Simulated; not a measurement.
# Co8Cr16, PBE: a self-consistent calculation at fixed positions

Program: an electronic-structure code (development build), plane waves with its own PAW datasets. The cell is strained, with displaced atoms. It was generated, and needn't be a real material.

## Input

Lengths are in Å, energies in eV and positions fractional. Keys for the starting density, mixing and convergence are left out.

```yaml
crystal:
  lattice:
    - [-8.2747, 4.147409, 4.138313]
    - [4.117801, -4.137959, 8.228078]
    - [4.130982, 4.140161, -0.005489]
  atoms:
    - { symbol: Co, position: [0.012456, 0.015979, 0.068187] }
    - { symbol: Co, position: [0.980711, 0.495693, 0.489382] }
    - { symbol: Co, position: [0.490186, 0.750258, 0.283632] }
    - { symbol: Co, position: [0.490288, 0.244999, 0.774765] }
    - { symbol: Co, position: [0.125775, 0.181631, 0.627094] }
    - { symbol: Co, position: [0.140191, 0.686702, 0.092916] }
    - { symbol: Co, position: [0.64976, 0.963555, 0.79878] }
    - { symbol: Co, position: [0.634981, 0.44014, 0.343471] }
    - { symbol: Cr, position: [0.309349, 0.447373, 0.398807] }
    - { symbol: Cr, position: [0.32362, 0.982834, 0.884023] }
    - { symbol: Cr, position: [0.848795, 0.210379, 0.760196] }
    - { symbol: Cr, position: [0.806946, 0.724648, 0.175907] }
    - { symbol: Cr, position: [0.056487, 0.329244, 0.043423] }
    - { symbol: Cr, position: [0.055243, 0.869501, 0.524693] }
    - { symbol: Cr, position: [0.543693, 0.631065, 0.751779] }
    - { symbol: Cr, position: [0.574826, 0.089298, 0.227811] }
    - { symbol: Cr, position: [0.313808, 0.483627, 0.917253] }
    - { symbol: Cr, position: [0.319867, 0.979618, 0.389114] }
    - { symbol: Cr, position: [0.778512, 0.198553, 0.094503] }
    - { symbol: Cr, position: [0.811926, 0.739669, 0.637731] }
    - { symbol: Cr, position: [0.274335, 0.671296, 0.6635] }
    - { symbol: Cr, position: [0.344852, 0.229356, 0.156019] }
    - { symbol: Cr, position: [0.787653, 0.942282, 0.409741] }
    - { symbol: Cr, position: [0.817768, 0.493871, 0.83357] }
kpoints:
  mp_grid: { grid: [2, 2, 3], shift: [0.5, 0.0, 0.0] }
magnetization:
  spin_polarized: false
scf:
  occupations: { method: fermi_dirac }
  lower_state_search: "off"
hamiltonian:
  pseudopotentials: { kind: paw }
  xc: pbe
basis:
  ecutwfc: 420
```

## Result

- Free energy: -94992.3412 eV per cell, -3958.0142 eV per atom (its zero depends on the PAW datasets)
- Energy extrapolated to zero smearing: -94990.9952 eV per cell
- Valence electrons: 360
- k-points at the start of the run: 6
- Spin: not polarised

Electrons near each atom are the smooth valence density's integral over a sphere (radii in Å: Co 1.39, Cr 1.40). The spheres may overlap, only waves up to 11 Å⁻¹ are summed, and the values aren't ionic charges.

| Atom | Electrons |
|---|---|
| Co 1 | 15.79 |
| Co 2 | 15.78 |
| Co 3 | 15.79 |
| Co 4 | 15.81 |
| Co 5 | 15.78 |
| Co 6 | 15.75 |
| Co 7 | 15.86 |
| Co 8 | 15.78 |
| Cr 9 | 12.76 |
| Cr 10 | 12.75 |
| Cr 11 | 13.10 |
| Cr 12 | 12.77 |
| Cr 13 | 12.85 |
| Cr 14 | 12.75 |
| Cr 15 | 12.70 |
| Cr 16 | 12.88 |
| Cr 17 | 12.85 |
| Cr 18 | 12.68 |
| Cr 19 | 13.04 |
| Cr 20 | 12.93 |
| Cr 21 | 12.87 |
| Cr 22 | 12.79 |
| Cr 23 | 12.94 |
| Cr 24 | 12.69 |

Long-wave Fourier components of the smooth valence density, as its integral over the cell times exp(-iG·r), in electrons:

| h k l | d, Å | Re | Im |
|---|---|---|---|
| 0 1 0 | 9.931 | 6.34 | -2.39 |
| 1 0 0 | 9.559 | -1.03 | 1.42 |
| 1 -1 0 | 7.588 | 4.59 | 7.72 |
| 1 1 0 | 6.351 | -5.58 | 9.55 |
| 0 0 1 | 5.594 | 2.90 | 3.05 |
| 1 0 -1 | 5.592 | 2.44 | -7.59 |
| 0 1 -1 | 4.991 | 1.07 | -21.1 |
| 1 -1 -1 | 4.978 | -7.55 | 10.7 |
| 0 2 0 | 4.965 | 4.65 | -16.1 |
| 2 0 0 | 4.780 | -12.6 | 9.98 |
| 1 1 -1 | 4.773 | -2.83 | 6.59 |
| 0 1 1 | 4.765 | 18.2 | -32.4 |
| 1 -2 0 | 4.763 | 5.44 | -9.77 |
| 2 -1 0 | 4.638 | -0.01 | 1.03 |

This state isn't known to be the ground state.
